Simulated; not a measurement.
# Bi2Ni2N10P2, r2SCAN: a self-consistent calculation at fixed positions

Program: an electronic-structure code (development build), plane waves with its own PAW datasets. The cell is a known structure type with other elements put in, at an estimated volume. It was generated, and needn't be a real material.

## Input

Lengths are in Å, energies in eV and positions fractional. Keys for the starting density, mixing and convergence are left out.

```yaml
crystal:
  lattice:
    - [3.822682, 5.496786, 0.0]
    - [-3.626111, 5.496786, 0.0]
    - [-1.834189, -0.541282, 4.816818]
  atoms:
    - { symbol: Bi, position: [0.9552, 0.275, 0.8972] }
    - { symbol: Bi, position: [0.0448, 0.725, 0.1028] }
    - { symbol: Ni, position: [0.725, 0.1388, 0.323] }
    - { symbol: Ni, position: [0.275, 0.8612, 0.677] }
    - { symbol: "N", position: [0.926, 0.003, 0.7331] }
    - { symbol: "N", position: [0.074, 0.997, 0.2669] }
    - { symbol: P, position: [0.3761, 0.3219, 0.6492] }
    - { symbol: P, position: [0.6239, 0.6781, 0.3508] }
    - { symbol: "N", position: [0.236, 0.555, 0.614] }
    - { symbol: "N", position: [0.764, 0.445, 0.386] }
    - { symbol: "N", position: [0.2954, 0.1625, 0.757] }
    - { symbol: "N", position: [0.7046, 0.8375, 0.243] }
    - { symbol: "N", position: [0.458, 0.25, 0.399] }
    - { symbol: "N", position: [0.542, 0.75, 0.601] }
    - { symbol: "N", position: [0.5919, 0.2893, 0.9002] }
    - { symbol: "N", position: [0.4081, 0.7107, 0.0998] }
kpoints:
  mp_grid: { grid: [3, 3, 4], shift: [0.0, 0.0, 0.0] }
magnetization:
  spin_polarized: false
scf:
  occupations: { method: tetrahedron }
  lower_state_search: "off"
hamiltonian:
  pseudopotentials: { kind: paw }
  xc: r2scan
basis:
  ecutwfc: 500
```

## Result

- Free energy: -41861.5437 eV per cell, -2616.3465 eV per atom (its zero depends on the PAW datasets)
- Valence electrons: 126
- k-points at the start of the run: 19
- Spin: not polarised

Electrons near each atom are the smooth valence density's integral over a sphere (radii in Å: Bi 1.40, Ni 1.38, N 1.02, P 1.39). The spheres may overlap, only waves up to 11 Å⁻¹ are summed, and the values aren't ionic charges.

| Atom | Electrons |
|---|---|
| Bi 1 | 12.81 |
| Bi 2 | 12.81 |
| Ni 3 | 17.90 |
| Ni 4 | 17.90 |
| N 5 | 4.78 |
| N 6 | 4.78 |
| P 7 | 9.55 |
| P 8 | 9.55 |
| N 9 | 5.18 |
| N 10 | 5.18 |
| N 11 | 5.10 |
| N 12 | 5.10 |
| N 13 | 4.96 |
| N 14 | 4.96 |
| N 15 | 4.95 |
| N 16 | 4.95 |

Long-wave Fourier components of the smooth valence density, as its integral over the cell times exp(-iG·r), in electrons:

| h k l | d, Å | Re | Im |
|---|---|---|---|
| 0 1 0 | 5.935 | 17.2 | 0.00 |
| 1 0 0 | 5.813 | 2.98 | 0.00 |
| 1 1 0 | 5.462 | 27.7 | 0.00 |
| 0 0 1 | 4.817 | -6.98 | 0.00 |
| 1 0 -1 | 4.596 | -12.6 | 0.00 |
| 0 1 1 | 4.279 | -5.65 | 0.00 |
| 1 1 -1 | 3.831 | -24.8 | 0.00 |
| 1 -1 0 | 3.482 | -20.0 | 0.00 |
| 1 -1 -1 | 3.464 | -1.29 | 0.00 |
| 1 1 1 | 3.428 | 19.6 | 0.00 |
| 0 1 -1 | 3.364 | -4.55 | 0.00 |
| 1 2 0 | 3.258 | 22.3 | 0.00 |
| 2 1 0 | 3.197 | -5.23 | 0.00 |
| 1 0 1 | 3.193 | 44.5 | 0.00 |

This state isn't known to be the ground state.
